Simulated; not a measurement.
# Al8Ca4, r2SCAN: a self-consistent calculation at fixed positions

Program: an electronic-structure code (development build), plane waves with its own PAW datasets. The cell is a crystal's, with a point defect. It was generated, and needn't be a real material.

## Input

Lengths are in Å, energies in eV and positions fractional. Keys for the starting density, mixing and convergence are left out.

```yaml
crystal:
  lattice:
    - [-4.054235, 8.133215, 4.059832]
    - [4.069949, -0.000448, 4.076443]
    - [4.068514, 4.073254, 0.000986]
  atoms:
    - { symbol: Al, position: [0.046065, 0.181056, 0.151707] }
    - { symbol: Ca, position: [0.580045, 0.735553, 0.082544] }
    - { symbol: Ca, position: [0.461249, 0.347467, 0.833004] }
    - { symbol: Ca, position: [0.943861, 0.846835, 0.878193] }
    - { symbol: Al, position: [0.255758, 0.718124, 0.535382] }
    - { symbol: Al, position: [0.762985, 0.241914, 0.481431] }
    - { symbol: Al, position: [0.032322, 0.499758, 0.433097] }
    - { symbol: Al, position: [0.48341, 0.017849, 0.509289] }
    - { symbol: Al, position: [0.254529, 0.687011, 0.060249] }
    - { symbol: Al, position: [0.757357, 0.236713, 0.013205] }
    - { symbol: Ca, position: [0.242943, 0.236849, 0.501133] }
    - { symbol: Al, position: [0.745569, 0.77088, 0.468406] }
kpoints:
  mp_grid: { grid: [2, 4, 4], shift: [0.0, 0.5, 0.0] }
magnetization:
  spin_polarized: false
scf:
  occupations: { method: fermi_dirac }
  lower_state_search: "off"
hamiltonian:
  pseudopotentials: { kind: paw }
  xc: r2scan
basis:
  ecutwfc: 500
```

## Result

- Free energy: -11609.3594 eV per cell, -967.4466 eV per atom (its zero depends on the PAW datasets)
- Energy extrapolated to zero smearing: -11609.2480 eV per cell
- Valence electrons: 64
- k-points at the start of the run: 16
- Spin: not polarised

Electrons near each atom are the smooth valence density's integral over a sphere (radii in Å: Al 1.40, Ca 1.40). The spheres may overlap, only waves up to 11 Å⁻¹ are summed, and the values aren't ionic charges.

| Atom | Electrons |
|---|---|
| Al 1 | 1.72 |
| Ca 2 | 8.47 |
| Ca 3 | 8.46 |
| Ca 4 | 8.46 |
| Al 5 | 2.00 |
| Al 6 | 1.97 |
| Al 7 | 2.10 |
| Al 8 | 2.01 |
| Al 9 | 2.17 |
| Al 10 | 1.96 |
| Ca 11 | 8.83 |
| Al 12 | 1.97 |

Long-wave Fourier components of the smooth valence density, as the integral over the cell of the density times exp(-iG·r), in electrons:

| h k l | d, Å | Re | Im |
|---|---|---|---|
| 1 0 0 | 9.379 | -5.48 | -2.83 |
| 0 1 0 | 4.915 | 0.04 | -0.20 |
| 1 0 1 | 4.912 | -2.06 | 10.4 |
| 0 1 1 | 4.909 | 3.47 | 13.3 |
| 1 -1 0 | 4.702 | 17.0 | -0.35 |
| 1 1 1 | 4.702 | -3.23 | 8.03 |
| 0 0 1 | 4.700 | 4.31 | 5.31 |
| 2 0 0 | 4.690 | 5.18 | 0.69 |
| 1 1 0 | 4.072 | -4.04 | 5.89 |
| 2 0 1 | 4.070 | 7.06 | 6.73 |
| 1 -1 -1 | 4.065 | -5.81 | -5.82 |
| 2 1 1 | 3.735 | 6.91 | -4.81 |
| 2 -1 0 | 3.732 | -4.22 | -6.04 |
| 1 0 -1 | 3.732 | -4.62 | 9.17 |

This state isn't known to be the ground state.
